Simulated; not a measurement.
# Ge2Zn2Na4, PBEsol: a self-consistent calculation at fixed positions

Program: an electronic-structure code (development build), plane waves with its own PAW datasets. The cell is strained, with displaced atoms. It was generated, and needn't be a real material.

## Input

Lengths are in Å, energies in eV and positions fractional. Keys for the starting density, mixing and convergence are left out.

```yaml
crystal:
  lattice:
    - [4.490131, 3.490698, 0.09295]
    - [4.78516, -3.856201, 0.069265]
    - [-0.097062, -0.017557, -5.391294]
  atoms:
    - { symbol: Ge, position: [0.752659, 0.260269, 0.753385] }
    - { symbol: Ge, position: [0.222306, 0.756284, 0.258973] }
    - { symbol: Zn, position: [0.505495, 0.502824, 0.978753] }
    - { symbol: Zn, position: [0.522121, 0.492122, 0.48517] }
    - { symbol: Na, position: [0.291589, 0.016751, 0.736659] }
    - { symbol: Na, position: [0.691512, 0.972025, 0.269211] }
    - { symbol: Na, position: [0.011057, 0.326276, 0.215771] }
    - { symbol: Na, position: [0.96163, 0.709732, 0.781577] }
kpoints:
  mp_grid: { grid: [3, 3, 4], shift: [0.0, 0.5, 0.5] }
magnetization:
  spin_polarized: false
scf:
  occupations: { method: fermi_dirac }
  lower_state_search: "off"
hamiltonian:
  pseudopotentials: { kind: paw }
  xc: pbesol
basis:
  ecutwfc: 420
```

## Result

- Free energy: -20972.7042 eV per cell, -2621.5880 eV per atom (its zero depends on the PAW datasets)
- Energy extrapolated to zero smearing: -20972.6931 eV per cell
- Valence electrons: 88
- k-points at the start of the run: 18
- Spin: not polarised

Electrons near each atom are the smooth valence density's integral over a sphere (radii in Å: Ge 1.40, Zn 1.40, Na 1.40). The spheres may overlap, only waves up to 11 Å⁻¹ are summed, and the values aren't ionic charges.

| Atom | Electrons |
|---|---|
| Ge 1 | 13.19 |
| Ge 2 | 12.94 |
| Zn 3 | 11.46 |
| Zn 4 | 11.44 |
| Na 5 | 8.26 |
| Na 6 | 8.25 |
| Na 7 | 8.28 |
| Na 8 | 8.26 |

Long-wave Fourier components of the smooth valence density, as its integral over the cell times exp(-iG·r), in electrons:

| h k l | d, Å | Re | Im |
|---|---|---|---|
| 0 1 0 | 5.981 | -11.7 | 0.90 |
| 1 0 0 | 5.534 | -7.97 | 3.09 |
| 0 0 1 | 5.389 | 1.16 | 0.49 |
| 1 1 0 | 4.624 | 29.4 | -1.21 |
| 0 1 -1 | 4.036 | -13.8 | -0.35 |
| 0 1 1 | 3.971 | 8.50 | -0.25 |
| 1 0 -1 | 3.916 | 13.7 | 1.43 |
| 1 0 1 | 3.808 | -6.98 | -1.68 |
| 1 -1 0 | 3.665 | -8.47 | -5.36 |
| 1 1 -1 | 3.573 | -4.04 | -1.91 |
| 1 1 1 | 3.449 | 1.67 | 1.89 |
| 1 -1 -1 | 3.042 | -23.9 | -1.59 |
| 1 -1 1 | 3.018 | 24.0 | 4.14 |
| 0 2 0 | 2.990 | 0.67 | 5.67 |

This state isn't known to be the ground state.
